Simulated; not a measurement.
# Al12C9, a composed functional: a self-consistent calculation at fixed positions

Program: an electronic-structure code (development build), plane waves with its own PAW datasets. The cell is a slab in vacuum. It was generated, and needn't be a real material.

## Input

Lengths are in Å, energies in eV and positions fractional. Keys for the starting density, mixing and convergence are left out.

```yaml
crystal:
  lattice:
    - [3.240254, 0.0, 0.0]
    - [-1.661588, 2.838254, 0.0]
    - [0.0, 0.0, 39.27089757]
  atoms:
    - { symbol: Al, position: [0.895129, 0.021549, 0.32409664] }
    - { symbol: Al, position: [0.556362, 0.289479, 0.52724718] }
    - { symbol: Al, position: [0.098685, 0.505195, 0.73611294] }
    - { symbol: Al, position: [0.576207, 0.269521, 0.37311132] }
    - { symbol: Al, position: [0.218458, 0.501682, 0.57247819] }
    - { symbol: Al, position: [0.645207, 0.611637, 0.78355473] }
    - { symbol: C, position: [0.969876, 0.059166, 0.37797897] }
    - { symbol: C, position: [0.545899, 0.256389, 0.58311102] }
    - { symbol: C, position: [0.97712, 0.339368, 0.78058382] }
    - { symbol: C, position: [0.57775, 0.356987, 0.31324166] }
    - { symbol: C, position: [0.133506, 0.490527, 0.52284613] }
    - { symbol: C, position: [0.785551, 0.802634, 0.72264659] }
    - { symbol: Al, position: [0.282072, 0.747458, 0.21644527] }
    - { symbol: Al, position: [0.9645, 0.93199, 0.42993245] }
    - { symbol: Al, position: [0.472501, 0.167731, 0.62658178] }
    - { symbol: Al, position: [0.55713, 0.42124, 0.27091554] }
    - { symbol: Al, position: [0.156676, 0.476196, 0.47718242] }
    - { symbol: Al, position: [0.719509, 0.771491, 0.6762183] }
    - { symbol: C, position: [0.877093, 0.018387, 0.24682618] }
    - { symbol: C, position: [0.477912, 0.170396, 0.45115974] }
    - { symbol: C, position: [0.123242, 0.429476, 0.65951518] }
kpoints:
  mp_grid: { grid: [6, 6, 1], shift: [0.5, 0.0, 0.0] }
magnetization:
  spin_polarized: false
scf:
  occupations: { method: fermi_dirac }
  lower_state_search: "off"
hamiltonian:
  pseudopotentials: { kind: paw }
  xc: { exchange: rpbe, correlation: lyp }
efield:
  axis: 3
  dipole_correction: true
  amplitude: 0.052
basis:
  ecutwfc: 420
```

## Result

- Free energy: -8753.3344 eV per cell, -416.8254 eV per atom (its zero depends on the PAW datasets)
- Energy extrapolated to zero smearing: -8753.2320 eV per cell
- Valence electrons: 72
- k-points at the start of the run: 18
- Spin: not polarised

Electrons near each atom are the smooth valence density's integral over a sphere (radii in Å: Al 1.40, C 1.06). The spheres may overlap, only waves up to 11 Å⁻¹ are summed, and the values aren't ionic charges.

| Atom | Electrons |
|---|---|
| Al 1 | 3.25 |
| Al 2 | 3.76 |
| Al 3 | 3.61 |
| Al 4 | 3.52 |
| Al 5 | 3.67 |
| Al 6 | 3.29 |
| C 7 | 4.28 |
| C 8 | 4.40 |
| C 9 | 4.23 |
| C 10 | 4.35 |
| C 11 | 4.51 |
| C 12 | 4.16 |
| Al 13 | 2.10 |
| Al 14 | 3.20 |
| Al 15 | 2.94 |
| Al 16 | 3.34 |
| Al 17 | 3.14 |
| Al 18 | 3.41 |
| C 19 | 3.95 |
| C 20 | 4.15 |
| C 21 | 4.05 |

Long-wave Fourier components of the smooth valence density, as its integral over the cell times exp(-iG·r), in electrons:

| h k l | d, Å | Re | Im |
|---|---|---|---|
| 0 0 1 | 39.271 | -35.0 | 2.27 |
| 0 0 2 | 19.635 | -12.1 | 0.96 |
| 0 0 3 | 13.090 | 5.62 | -1.22 |
| 0 0 4 | 9.818 | 10.3 | -3.12 |
| 0 0 5 | 7.854 | 0.13 | 2.51 |
| 0 0 6 | 6.545 | -5.20 | 0.64 |
| 0 0 7 | 5.610 | -3.29 | 1.14 |
| 0 0 8 | 4.909 | 0.85 | -1.60 |
| 0 0 9 | 4.363 | 6.57 | -2.33 |
| 0 0 10 | 3.927 | -2.87 | 1.94 |
| 0 0 11 | 3.570 | -1.55 | 0.63 |
| 0 0 12 | 3.273 | -1.37 | 1.73 |
| 0 0 13 | 3.021 | 2.74 | 1.22 |
| 0 1 0 | 2.838 | -2.18 | -9.21 |

This state isn't known to be the ground state.
